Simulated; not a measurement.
# OF, r2SCAN: a self-consistent calculation at fixed positions

Program: an electronic-structure code (development build), plane waves with its own PAW datasets. The system is an isolated atom, molecule or cluster in a periodic box.

## Input

Lengths are in Å, energies in eV and positions fractional. Keys for the starting density, mixing and convergence are left out.

```yaml
crystal:
  lattice:
    - [11.666101, 0.0, 0.0]
    - [0.0, 11.308639, 0.0]
    - [0.0, 0.0, 11.981138]
  atoms:
    - { symbol: O, position: [0.527037867, 0.47782424, 0.539027857], spin: 1.0 }
    - { symbol: F, position: [0.472962133, 0.52217576, 0.460972143], spin: 0.0 }
kpoints:
  mp_grid: { grid: [1, 1, 1], shift: [0.0, 0.0, 0.0] }
magnetization:
  spin_polarized: true
scf:
  occupations: { method: fermi_dirac }
hamiltonian:
  pseudopotentials: { kind: paw }
  xc: r2scan
basis:
  ecutwfc: 500
```

## Result

- Free energy: -1371.3835 eV per cell, -685.6918 eV per atom (its zero depends on the PAW datasets)
- Energy extrapolated to zero smearing: -1371.3832 eV per cell
- Valence electrons: 13
- k-points at the start of the run: 1
- Spin: collinear
- Total spin moment of the cell: about 1.0 μB

Electrons near each atom are the smooth valence density's integral over a sphere (radii in Å: O 0.95, F 0.96). The spheres may overlap, only waves up to 11 Å⁻¹ are summed, and the values aren't ionic charges. The spin moments are the program's own, from other spheres that don't overlap.

| Atom | Electrons | Spin moment, μB |
|---|---|---|
| O 1 | 5.84 | 0.45 |
| F 2 | 7.01 | 0.15 |

Long-wave Fourier components of the smooth valence density, as its integral over the cell times exp(-iG·r), in electrons:

| h k l | d, Å | Re | Im |
|---|---|---|---|
| 0 0 1 | 11.981 | -12.3 | -0.21 |
| 1 0 0 | 11.666 | -12.5 | -0.15 |
| 0 1 0 | 11.309 | -12.6 | 0.12 |
| 1 0 1 | 8.358 | 11.4 | 0.36 |
| 1 0 -1 | 8.358 | 12.4 | -0.07 |
| 0 1 1 | 8.224 | 12.4 | 0.09 |
| 0 1 -1 | 8.224 | 11.5 | -0.34 |
| 1 1 0 | 8.120 | 12.4 | 0.03 |
| 1 -1 0 | 8.120 | 11.8 | 0.27 |
| 1 1 1 | 6.722 | -11.7 | -0.24 |
| 1 1 -1 | 6.722 | -11.9 | 0.20 |
| 1 -1 1 | 6.722 | -10.3 | -0.47 |
| 1 -1 -1 | 6.722 | -12.1 | -0.06 |
| 0 0 2 | 5.991 | 10.5 | 0.44 |

This state isn't known to be the ground state.
